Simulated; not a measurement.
# Rb2Hg2N6O12, a composed functional: a self-consistent calculation at fixed positions

Program: an electronic-structure code (development build), plane waves with its own PAW datasets. The cell is strained, with displaced atoms. It was generated, and needn't be a real material.

## Input

Lengths are in Å, energies in eV and positions fractional. Keys for the starting density, mixing and convergence are left out.

```yaml
crystal:
  lattice:
    - [10.360963, -0.223976, -0.000835]
    - [-0.111988, 5.644389, 0.057261]
    - [-0.000418, 0.057261, 5.516577]
  atoms:
    - { symbol: Rb, position: [0.016073, 0.031438, 0.004851] }
    - { symbol: Rb, position: [0.489685, 0.024642, 0.003707] }
    - { symbol: Hg, position: [0.250395, 0.494477, 0.477588] }
    - { symbol: Hg, position: [0.762832, 0.490908, 0.51775] }
    - { symbol: "N", position: [0.006819, 0.510549, 0.474874] }
    - { symbol: "N", position: [0.497133, 0.483879, 0.508852] }
    - { symbol: "N", position: [0.25216, 0.015332, 0.50424] }
    - { symbol: "N", position: [0.743305, 0.996753, 0.496311] }
    - { symbol: "N", position: [0.233895, 0.495835, 0.004485] }
    - { symbol: "N", position: [0.75207, 0.47657, 0.997396] }
    - { symbol: O, position: [0.992199, 0.232002, 0.47458] }
    - { symbol: O, position: [0.496693, 0.241872, 0.50297] }
    - { symbol: O, position: [0.007143, 0.75021, 0.505538] }
    - { symbol: O, position: [0.511706, 0.765804, 0.522561] }
    - { symbol: O, position: [0.249742, 0.993056, 0.249928] }
    - { symbol: O, position: [0.739181, 0.998036, 0.251453] }
    - { symbol: O, position: [0.250566, 0.999598, 0.740602] }
    - { symbol: O, position: [0.75341, 0.02876, 0.775731] }
    - { symbol: O, position: [0.1067, 0.503219, 0.022117] }
    - { symbol: O, position: [0.622027, 0.490807, 0.999301] }
    - { symbol: O, position: [0.375187, 0.512989, 0.019274] }
    - { symbol: O, position: [0.887081, 0.500388, 0.978317] }
kpoints:
  mp_grid: { grid: [2, 3, 3], shift: [0.0, 0.5, 0.0] }
magnetization:
  spin_polarized: false
scf:
  occupations: { method: fermi_dirac, width: 0.0337 }
  lower_state_search: "off"
hamiltonian:
  pseudopotentials: { kind: paw }
  xc: { exchange: { pbe: 0.42, rpbe: 0.58 }, correlation: lyp }
basis:
  ecutwfc: 420
```

## Result

- Free energy: -43253.0139 eV per cell, -1966.0461 eV per atom (its zero depends on the PAW datasets)
- Energy extrapolated to zero smearing: -43252.9546 eV per cell
- Valence electrons: 160
- k-points at the start of the run: 10
- Spin: not polarised

Electrons near each atom are the smooth valence density's integral over a sphere (radii in Å: Rb 1.40, Hg 1.40, N 1.02, O 0.95). The spheres may overlap, only waves up to 11 Å⁻¹ are summed, and the values aren't ionic charges.

| Atom | Electrons |
|---|---|
| Rb 1 | 7.47 |
| Rb 2 | 7.47 |
| Hg 3 | 18.47 |
| Hg 4 | 18.48 |
| N 5 | 4.91 |
| N 6 | 4.87 |
| N 7 | 5.28 |
| N 8 | 4.90 |
| N 9 | 5.16 |
| N 10 | 5.16 |
| O 11 | 5.41 |
| O 12 | 5.62 |
| O 13 | 5.63 |
| O 14 | 5.36 |
| O 15 | 5.56 |
| O 16 | 5.62 |
| O 17 | 5.72 |
| O 18 | 5.39 |
| O 19 | 5.68 |
| O 20 | 5.62 |
| O 21 | 5.48 |
| O 22 | 5.55 |

Long-wave Fourier components of the smooth valence density, as its integral over the cell times exp(-iG·r), in electrons:

| h k l | d, Å | Re | Im |
|---|---|---|---|
| 1 0 0 | 10.354 | 2.11 | -1.23 |
| 0 1 0 | 5.640 | -27.9 | -5.64 |
| 0 0 1 | 5.516 | -28.4 | -1.83 |
| 2 0 0 | 5.177 | -26.2 | 0.28 |
| 1 -1 0 | 5.041 | -5.00 | -0.91 |
| 1 0 1 | 4.869 | -5.53 | -1.35 |
| 1 1 0 | 4.869 | -1.25 | -0.47 |
| 1 0 -1 | 4.867 | 5.59 | 1.56 |
| 0 1 1 | 3.984 | 12.5 | 0.30 |
| 0 1 -1 | 3.904 | 13.0 | -1.90 |
| 2 -1 0 | 3.895 | 11.0 | -3.74 |
| 2 0 1 | 3.776 | 12.6 | -2.56 |
| 2 0 -1 | 3.774 | 16.2 | -2.29 |
| 1 -1 -1 | 3.755 | -6.22 | 0.78 |

This state isn't known to be the ground state.
